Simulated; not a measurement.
# O4In2Ag2, a composed functional: a self-consistent calculation at fixed positions

Program: an electronic-structure code (development build), plane waves with its own PAW datasets. The cell matches entry 1509396 of the Crystallography Open Database, at 1.024 times its volume per atom.

## Input

Lengths are in Å, energies in eV and positions fractional. Keys for the starting density, mixing and convergence are left out.

```yaml
crystal:
  lattice:
    - [1.689577, 2.926429, 0.0]
    - [-1.689577, 2.926429, 0.0]
    - [0.0, 0.0, 12.793012]
  atoms:
    - { symbol: O, position: [0.3333, 0.3334, 0.0851] }
    - { symbol: O, position: [0.6666, 0.6667, 0.5851] }
    - { symbol: O, position: [0.3333, 0.3334, 0.4149] }
    - { symbol: O, position: [0.6667, 0.6667, 0.9149] }
    - { symbol: In, position: [0.0, 0.0, 0.0] }
    - { symbol: In, position: [0.0, 0.0, 0.5] }
    - { symbol: Ag, position: [0.3333, 0.3334, 0.25] }
    - { symbol: Ag, position: [0.6666, 0.6667, 0.75] }
kpoints:
  mp_grid: { grid: [4, 4, 1], shift: [0, 0, 0] }
magnetization:
  spin_polarized: false
scf:
  occupations: { method: fermi_dirac, width: 0.0311 }
hamiltonian:
  pseudopotentials: { kind: paw }
  xc:
    exchange: pbe
    correlation: pbe
    exx: { coeff: 0.469, omega: 0.164 }
basis:
  ecutwfc: 420
```

## Result

The hybrid ran on the mesh above. Its free energy and density were then corrected to a 6×6×2 mesh, by adding the change that a PBE run showed between the two meshes.

- Free energy: -28670.5627 eV per cell, -3583.8203 eV per atom (its zero depends on the PAW datasets)
- Valence electrons: 88
- k-points at the start of the run: 10
- Spin: not polarised

Electrons near each atom are the smooth valence density's integral over a sphere (radii in Å: O 0.95, In 1.40, Ag 1.40). The spheres may overlap, only waves up to 11 Å⁻¹ are summed, and the values aren't ionic charges.

| Atom | Electrons |
|---|---|
| O 1 | 5.70 |
| O 2 | 5.70 |
| O 3 | 5.70 |
| O 4 | 5.70 |
| In 5 | 11.39 |
| In 6 | 11.39 |
| Ag 7 | 18.06 |
| Ag 8 | 18.06 |

Long-wave Fourier components of the smooth valence density, as the integral over the cell of the density times exp(-iG·r), in electrons:

| h k l | d, Å | Re | Im |
|---|---|---|---|
| 0 0 2 | 6.396 | -1.02 | 0.00 |
| 0 0 4 | 3.198 | 32.2 | 0.00 |
| 0 1 0 | 2.926 | -6.74 | 0.01 |
| 1 0 0 | 2.926 | -6.73 | -0.01 |
| 1 1 0 | 2.926 | -6.73 | 0.00 |
| 0 1 1 | 2.853 | -28.9 | 0.01 |
| 0 1 -1 | 2.853 | 28.9 | -0.01 |
| 1 0 1 | 2.853 | -28.9 | -0.01 |
| 1 0 -1 | 2.853 | 28.9 | 0.01 |
| 1 1 1 | 2.853 | 28.9 | 0.00 |
| 1 1 -1 | 2.853 | -28.9 | 0.00 |
| 0 1 2 | 2.661 | 21.1 | 0.00 |
| 0 1 -2 | 2.661 | 21.1 | 0.00 |
| 1 0 2 | 2.661 | 21.1 | 0.00 |

This state isn't known to be the ground state.
